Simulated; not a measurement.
# Cs2Tm2Zn2Te6, PBE: a self-consistent calculation at fixed positions

Program: an electronic-structure code (development build), plane waves with its own PAW datasets. The cell matches entry 4312037 of the Crystallography Open Database, at 1.001 times its volume per atom.

## Input

Lengths are in Å, energies in eV and positions fractional. Keys for the starting density, mixing and convergence are left out.

```yaml
crystal:
  lattice:
    - [4.348308, 0.0, 0.0]
    - [2.174154, -8.358322, 0.0]
    - [0.0, 0.0, -11.5189]
  atoms:
    - { symbol: Cs, position: [0.74493, 0.51014, 0.75] }
    - { symbol: Cs, position: [0.25507, 0.48986, 0.25] }
    - { symbol: Tm, position: [0.0, 0.0, 0.0] }
    - { symbol: Tm, position: [0.0, 0.0, 0.5] }
    - { symbol: Zn, position: [0.46039, 0.07922, 0.75] }
    - { symbol: Zn, position: [0.53961, 0.92078, 0.25] }
    - { symbol: Te, position: [0.37837, 0.24326, 0.94548] }
    - { symbol: Te, position: [0.62163, 0.75674, 0.44548] }
    - { symbol: Te, position: [0.62163, 0.75674, 0.05452] }
    - { symbol: Te, position: [0.37837, 0.24326, 0.55452] }
    - { symbol: Te, position: [0.05891, 0.88218, 0.75] }
    - { symbol: Te, position: [0.94109, 0.11782, 0.25] }
kpoints:
  mp_grid: { grid: [4, 2, 2], shift: [0.5, 0.5, 0.5] }
magnetization:
  spin_polarized: false
scf:
  occupations: { method: fermi_dirac }
  lower_state_search: "off"
hamiltonian:
  pseudopotentials: { kind: paw }
  xc: pbe
basis:
  ecutwfc: 420
```

## Result

- Free energy: -85694.1908 eV per cell, -7141.1826 eV per atom (its zero depends on the PAW datasets)
- Energy extrapolated to zero smearing: -85693.7474 eV per cell
- Valence electrons: 184
- k-points at the start of the run: 4
- Spin: not polarised

Electrons near each atom are the smooth valence density's integral over a sphere (radii in Å: Cs 1.40, Tm 1.40, Zn 1.40, Te 1.40). The spheres may overlap, only waves up to 11 Å⁻¹ are summed, and the values aren't ionic charges.

| Atom | Electrons |
|---|---|
| Cs 1 | 6.69 |
| Cs 2 | 6.69 |
| Tm 3 | 20.86 |
| Tm 4 | 20.86 |
| Zn 5 | 11.25 |
| Zn 6 | 11.25 |
| Te 7 | 14.20 |
| Te 8 | 14.20 |
| Te 9 | 14.20 |
| Te 10 | 14.20 |
| Te 11 | 14.21 |
| Te 12 | 14.21 |

Long-wave Fourier components of the smooth valence density, as its integral over the cell times exp(-iG·r), in electrons:

| h k l | d, Å | Re | Im |
|---|---|---|---|
| 0 1 0 | 8.358 | 72.2 | 0.00 |
| 0 1 1 | 6.765 | 9.59 | 0.00 |
| 0 1 -1 | 6.765 | -9.59 | 0.00 |
| 0 0 2 | 5.759 | 21.4 | 0.00 |
| 0 1 2 | 4.743 | 14.5 | 0.00 |
| 0 1 -2 | 4.743 | 14.5 | 0.00 |
| 1 0 0 | 4.208 | 5.29 | 0.00 |
| 1 1 0 | 4.208 | 5.29 | 0.00 |
| 0 2 0 | 4.179 | 11.5 | 0.00 |
| 1 0 1 | 3.953 | 14.6 | 0.00 |
| 1 0 -1 | 3.953 | -14.6 | 0.00 |
| 1 1 1 | 3.953 | -14.6 | 0.00 |
| 1 1 -1 | 3.953 | 14.6 | 0.00 |
| 0 2 1 | 3.929 | -4.51 | 0.00 |

This state isn't known to be the ground state.
